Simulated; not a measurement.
# Lu3Rb, r2SCAN: a self-consistent calculation at fixed positions

Program: an electronic-structure code (development build), plane waves with its own PAW datasets. The cell is a known structure type with other elements put in, at an estimated volume. It was generated, and needn't be a real material.

## Input

Lengths are in Å, energies in eV and positions fractional. Keys for the starting density, mixing and convergence are left out.

```yaml
crystal:
  lattice:
    - [4.928389, 0.0, 0.0]
    - [0.0, 4.928389, 0.0]
    - [0.0, 0.0, 4.928389]
  atoms:
    - { symbol: Lu, position: [0.0, 0.5, 0.5] }
    - { symbol: Lu, position: [0.5, 0.0, 0.5] }
    - { symbol: Lu, position: [0.5, 0.5, 0.0] }
    - { symbol: Rb, position: [0.0, 0.0, 0.0] }
kpoints:
  mp_grid: { grid: [4, 4, 4], shift: [0.5, 0.5, 0.5] }
magnetization:
  spin_polarized: false
scf:
  occupations: { method: fermi_dirac }
  lower_state_search: "off"
hamiltonian:
  pseudopotentials: { kind: paw }
  xc: r2scan
basis:
  ecutwfc: 500
```

## Result

- Free energy: -47505.6677 eV per cell, -11876.4169 eV per atom (its zero depends on the PAW datasets)
- Energy extrapolated to zero smearing: -47505.5482 eV per cell
- Valence electrons: 84
- k-points at the start of the run: 4
- Spin: not polarised

Electrons near each atom are the smooth valence density's integral over a sphere (radii in Å: Lu 1.40, Rb 1.40). The spheres may overlap, only waves up to 11 Å⁻¹ are summed, and the values aren't ionic charges.

| Atom | Electrons |
|---|---|
| Lu 1 | 22.83 |
| Lu 2 | 22.83 |
| Lu 3 | 22.83 |
| Rb 4 | 7.60 |

Long-wave Fourier components of the smooth valence density, as its integral over the cell times exp(-iG·r), in electrons:

| h k l | d, Å | Re | Im |
|---|---|---|---|
| 0 0 1 | 4.928 | -14.8 | 0.00 |
| 0 1 0 | 4.928 | -14.8 | 0.00 |
| 1 0 0 | 4.928 | -14.8 | 0.00 |
| 0 1 1 | 3.485 | -13.6 | 0.00 |
| 0 1 -1 | 3.485 | -13.6 | 0.00 |
| 1 0 1 | 3.485 | -13.6 | 0.00 |
| 1 0 -1 | 3.485 | -13.6 | 0.00 |
| 1 1 0 | 3.485 | -13.6 | 0.00 |
| 1 -1 0 | 3.485 | -13.6 | 0.00 |
| 1 1 1 | 2.845 | 53.5 | 0.00 |
| 1 1 -1 | 2.845 | 53.5 | 0.00 |
| 1 -1 1 | 2.845 | 53.5 | 0.00 |
| 1 -1 -1 | 2.845 | 53.5 | 0.00 |
| 0 0 2 | 2.464 | 48.4 | 0.00 |

This state isn't known to be the ground state.
